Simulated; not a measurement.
# Mg3SPt2Si2, a composed functional: a self-consistent calculation at fixed positions

Program: an electronic-structure code (development build), plane waves with its own PAW datasets. The cell is a crystal's, with a point defect. It was generated, and needn't be a real material.

## Input

Lengths are in Å, energies in eV and positions fractional. Keys for the starting density, mixing and convergence are left out.

```yaml
crystal:
  lattice:
    - [2.180712, 3.751682, 0.008107]
    - [-2.149898, 3.733892, -0.023467]
    - [0.0634, -0.017806, 8.731852]
  atoms:
    - { symbol: Mg, position: [0.347702, 0.29718, 0.572545] }
    - { symbol: Mg, position: [0.672734, 0.688615, 0.078773] }
    - { symbol: S, position: [0.365505, 0.320405, 0.921708] }
    - { symbol: Mg, position: [0.685263, 0.671745, 0.423816] }
    - { symbol: Pt, position: [0.345547, 0.324499, 0.244275] }
    - { symbol: Pt, position: [0.654269, 0.65545, 0.758755] }
    - { symbol: Si, position: [0.95808, 0.01727, 0.250107] }
    - { symbol: Si, position: [0.00681, 0.024379, 0.757207] }
kpoints:
  mp_grid: { grid: [3, 3, 1], shift: [0, 0, 0] }
magnetization:
  spin_polarized: false
scf:
  occupations: { method: fermi_dirac }
hamiltonian:
  pseudopotentials: { kind: paw }
  xc:
    exchange: pbe
    correlation: pbe
    exx: [{ coeff: 0.169, omega: 0.672 }, { coeff: 0.059 }]
basis:
  ecutwfc: 420
```

## Result

The hybrid ran on the mesh above. Its free energy and density were then corrected to a 5×5×2 mesh, by adding the change that a PBE run showed between the two meshes.

- Free energy: -32996.7374 eV per cell, -4124.5922 eV per atom (its zero depends on the PAW datasets)
- Valence electrons: 80
- k-points at the start of the run: 5
- Spin: not polarised

Electrons near each atom are the smooth valence density's integral over a sphere (radii in Å: Mg 1.40, S 1.32, Pt 1.40, Si 1.40). The spheres may overlap, only waves up to 11 Å⁻¹ are summed, and the values aren't ionic charges.

| Atom | Electrons |
|---|---|
| Mg 1 | 8.96 |
| Mg 2 | 8.97 |
| S 3 | 5.22 |
| Mg 4 | 9.01 |
| Pt 5 | 17.17 |
| Pt 6 | 17.13 |
| Si 7 | 3.49 |
| Si 8 | 3.36 |

Long-wave Fourier components of the smooth valence density, as its integral over the cell times exp(-iG·r), in electrons:

| h k l | d, Å | Re | Im |
|---|---|---|---|
| 0 0 1 | 8.731 | -2.08 | -2.18 |
| 0 0 2 | 4.366 | -16.0 | -2.54 |
| 1 0 0 | 3.762 | -24.7 | 5.37 |
| 1 1 0 | 3.743 | -23.5 | -3.34 |
| 0 1 0 | 3.735 | -19.9 | 2.12 |
| 1 0 1 | 3.468 | -8.57 | 3.46 |
| 0 1 -1 | 3.452 | 11.0 | 4.31 |
| 1 1 -1 | 3.445 | -10.6 | -5.96 |
| 1 0 -1 | 3.442 | 10.5 | 3.11 |
| 1 1 1 | 3.435 | 15.6 | 0.42 |
| 0 1 1 | 3.416 | -9.07 | 4.24 |
| 0 0 3 | 2.910 | -4.33 | -4.53 |
| 1 0 2 | 2.865 | -1.18 | 4.49 |
| 0 1 -2 | 2.859 | 8.19 | 2.70 |

This state isn't known to be the ground state.
